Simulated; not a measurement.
# NaRhRb2F6, a composed functional: a self-consistent calculation at fixed positions

Program: an electronic-structure code (development build), plane waves with its own PAW datasets. The cell is disordered. It was generated, and needn't be a real material.

## Input

Lengths are in Å, energies in eV and positions fractional. Keys for the starting density, mixing and convergence are left out.

```yaml
crystal:
  lattice:
    - [5.354501, -0.107744, -0.040379]
    - [0.074572, 5.338568, 0.16248]
    - [1.474858, 0.07652, 5.613237]
  atoms:
    - { symbol: Na, position: [0.676581, 0.636068, 0.296355] }
    - { symbol: Rh, position: [0.344417, 0.8581, 0.683904] }
    - { symbol: Rb, position: [0.547391, 0.354948, 0.841202] }
    - { symbol: Rb, position: [0.140622, 0.296307, 0.419553] }
    - { symbol: F, position: [0.269521, 0.750599, 0.055402] }
    - { symbol: F, position: [0.014651, 0.313399, 0.90774] }
    - { symbol: F, position: [0.043855, 0.768421, 0.513725] }
    - { symbol: F, position: [0.302079, 0.844673, 0.307547] }
    - { symbol: F, position: [0.997166, 0.792275, 0.984307] }
    - { symbol: F, position: [0.031213, 0.591541, 0.778412] }
kpoints:
  mp_grid: { grid: [4, 4, 3], shift: [0.5, 0.5, 0.0] }
magnetization:
  spin_polarized: false
scf:
  occupations: { method: fermi_dirac }
  lower_state_search: "off"
hamiltonian:
  pseudopotentials: { kind: paw }
  xc:
    exchange: { pbe: { weight: 1.0, kappa: 1.299, mu: 0.1338 } }
    correlation: { pbe: { weight: 1.0, beta: 0.0564 } }
total_charge: 1
basis:
  ecutwfc: 420
```

## Result

- Free energy: -19062.4135 eV per cell, -1906.2414 eV per atom (its zero depends on the PAW datasets)
- Energy extrapolated to zero smearing: -19062.2440 eV per cell
- Valence electrons: 85
- k-points at the start of the run: 24
- Spin: not polarised

Electrons near each atom are the smooth valence density's integral over a sphere (radii in Å: Na 1.40, Rh 1.40, Rb 1.40, F 0.96). The spheres may overlap, only waves up to 11 Å⁻¹ are summed, and the values aren't ionic charges.

| Atom | Electrons |
|---|---|
| Na 1 | 8.26 |
| Rh 2 | 16.04 |
| Rb 3 | 7.49 |
| Rb 4 | 7.50 |
| F 5 | 6.70 |
| F 6 | 6.62 |
| F 7 | 6.69 |
| F 8 | 6.71 |
| F 9 | 6.72 |
| F 10 | 6.71 |

Long-wave Fourier components of the smooth valence density, as its integral over the cell times exp(-iG·r), in electrons:

| h k l | d, Å | Re | Im |
|---|---|---|---|
| 0 0 1 | 5.618 | 0.02 | 11.2 |
| 0 1 0 | 5.335 | -3.82 | 27.5 |
| 1 0 0 | 5.190 | 9.00 | -24.1 |
| 1 0 1 | 4.391 | 11.1 | 7.29 |
| 0 1 1 | 3.967 | -2.58 | -3.29 |
| 0 1 -1 | 3.777 | -8.25 | -4.41 |
| 1 -1 0 | 3.755 | -18.5 | -12.0 |
| 1 1 0 | 3.686 | 6.23 | -12.9 |
| 1 1 1 | 3.429 | 0.21 | 8.20 |
| 1 0 -1 | 3.415 | -1.96 | 0.84 |
| 1 -1 1 | 3.353 | 1.95 | -15.2 |
| 1 -1 -1 | 2.933 | -4.83 | 15.5 |
| 1 1 -1 | 2.823 | 10.0 | 5.77 |
| 0 0 2 | 2.809 | -4.14 | 9.44 |

This state isn't known to be the ground state.
